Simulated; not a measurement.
# OsTl, r2SCAN: a self-consistent calculation at fixed positions

Program: an electronic-structure code (development build), plane waves with its own PAW datasets. The cell is a known structure type with other elements put in, at an estimated volume. It was generated, and needn't be a real material.

## Input

Lengths are in Å, energies in eV and positions fractional. Keys for the starting density, mixing and convergence are left out.

```yaml
crystal:
  lattice:
    - [3.346423, 0.0, 0.0]
    - [-1.673211, 2.898094, 0.0]
    - [-1.673211, 0.966031, 4.112137]
  atoms:
    - { symbol: Os, position: [0.5, 0.5, 0.5] }
    - { symbol: Tl, position: [0.0, 0.0, 0.0] }
kpoints:
  mp_grid: { grid: [6, 6, 5], shift: [0.5, 0.5, 0.5] }
magnetization:
  spin_polarized: false
scf:
  occupations: { method: fermi_dirac }
  lower_state_search: "off"
hamiltonian:
  pseudopotentials: { kind: paw }
  xc: r2scan
basis:
  ecutwfc: 500
```

## Result

- Free energy: -22853.5765 eV per cell, -11426.7883 eV per atom (its zero depends on the PAW datasets)
- Energy extrapolated to zero smearing: -22853.5517 eV per cell
- Valence electrons: 29
- k-points at the start of the run: 54
- Spin: not polarised

Electrons near each atom are the smooth valence density's integral over a sphere (radii in Å: Os 1.40, Tl 1.40). The spheres may overlap, only waves up to 11 Å⁻¹ are summed, and the values aren't ionic charges.

| Atom | Electrons |
|---|---|
| Os 1 | 14.59 |
| Tl 2 | 11.50 |

Long-wave Fourier components of the smooth valence density, as its integral over the cell times exp(-iG·r), in electrons:

| h k l | d, Å | Re | Im |
|---|---|---|---|
| 0 0 1 | 4.112 | -2.66 | 0.00 |
| 0 1 0 | 2.821 | -2.07 | 0.00 |
| 1 -1 -1 | 2.821 | -2.08 | 0.00 |
| 1 0 0 | 2.821 | -2.07 | 0.00 |
| 0 1 1 | 2.623 | 13.7 | 0.00 |
| 1 0 -1 | 2.623 | 13.7 | 0.00 |
| 1 -1 0 | 2.623 | 13.7 | 0.00 |
| 0 1 -1 | 2.112 | 9.83 | 0.00 |
| 1 -1 -2 | 2.112 | 9.84 | 0.00 |
| 1 0 1 | 2.112 | 9.83 | 0.00 |
| 0 0 2 | 2.056 | 9.17 | 0.00 |
| 0 1 2 | 1.879 | -1.07 | 0.00 |
| 1 -1 1 | 1.879 | -1.08 | 0.00 |
| 1 0 -2 | 1.879 | -1.07 | 0.00 |

This state isn't known to be the ground state.
